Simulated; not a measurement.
# Dy2Sn2As2, r2SCAN: a self-consistent calculation at fixed positions

Program: an electronic-structure code (development build), plane waves with its own PAW datasets. The cell is a known structure type with other elements put in, then strained and with its atoms displaced. It was generated, and needn't be a real material.

## Input

Lengths are in Å, energies in eV and positions fractional. Keys for the starting density, mixing and convergence are left out.

```yaml
crystal:
  lattice:
    - [3.935649, -0.011351, 0.005758]
    - [-1.977655, 3.399127, -0.00522]
    - [0.01799, -0.008446, 12.294385]
  atoms:
    - { symbol: Dy, position: [0.353452, 0.734948, 0.026464], spin: 5.0 }
    - { symbol: Dy, position: [0.624804, 0.302845, 0.498038], spin: 5.0 }
    - { symbol: Sn, position: [0.00013, 0.981185, 0.281402] }
    - { symbol: Sn, position: [0.915858, 0.893635, 0.783261] }
    - { symbol: As, position: [0.39119, 0.666972, 0.681862] }
    - { symbol: As, position: [0.722021, 0.404463, 0.166956] }
kpoints:
  mp_grid: { grid: [5, 5, 2], shift: [0.5, 0.5, 0.5] }
magnetization:
  spin_polarized: true
scf:
  occupations: { method: methfessel_paxton, width: 0.1671 }
hamiltonian:
  pseudopotentials: { kind: paw }
  xc: r2scan
basis:
  ecutwfc: 500
```

## Result

- Free energy: -43043.4660 eV per cell, -7173.9110 eV per atom (its zero depends on the PAW datasets)
- Energy extrapolated to zero smearing: -43043.4645 eV per cell
- Valence electrons: 98
- k-points at the start of the run: 25
- Spin: collinear
- Total spin moment of the cell: about 9.8 μB

Electrons near each atom are the smooth valence density's integral over a sphere (radii in Å: Dy 1.40, Sn 1.40, As 1.40). The spheres may overlap, only waves up to 11 Å⁻¹ are summed, and the values aren't ionic charges. The spin moments are the program's own, from other spheres that don't overlap.

| Atom | Electrons | Spin moment, μB |
|---|---|---|
| Dy 1 | 17.84 | 4.53 |
| Dy 2 | 17.74 | 4.58 |
| Sn 3 | 12.30 | 0.00 |
| Sn 4 | 12.46 | 0.01 |
| As 5 | 14.47 | 0.02 |
| As 6 | 14.42 | -0.01 |

Long-wave Fourier components of the smooth valence density, as its integral over the cell times exp(-iG·r), in electrons:

| h k l | d, Å | Re | Im |
|---|---|---|---|
| 0 0 1 | 12.294 | 1.10 | -2.84 |
| 0 0 2 | 6.147 | -3.74 | -17.5 |
| 0 0 3 | 4.098 | -2.58 | -11.0 |
| 1 -1 0 | 3.413 | -4.45 | -4.52 |
| 1 0 0 | 3.396 | -11.6 | 7.07 |
| 0 1 0 | 3.393 | -4.21 | 10.6 |
| 1 -1 1 | 3.292 | -21.8 | 15.6 |
| 1 -1 -1 | 3.286 | 11.2 | 7.60 |
| 1 0 1 | 3.275 | 13.2 | -16.5 |
| 0 1 -1 | 3.272 | 16.4 | 18.4 |
| 1 0 -1 | 3.272 | -5.31 | -5.19 |
| 0 1 1 | 3.270 | -15.2 | 21.0 |
| 0 0 4 | 3.074 | 27.5 | -0.34 |
| 1 -1 2 | 2.988 | -22.4 | 10.8 |

This state isn't known to be the ground state. An open f shell has many self-consistent states, and a run often ends in a higher one.
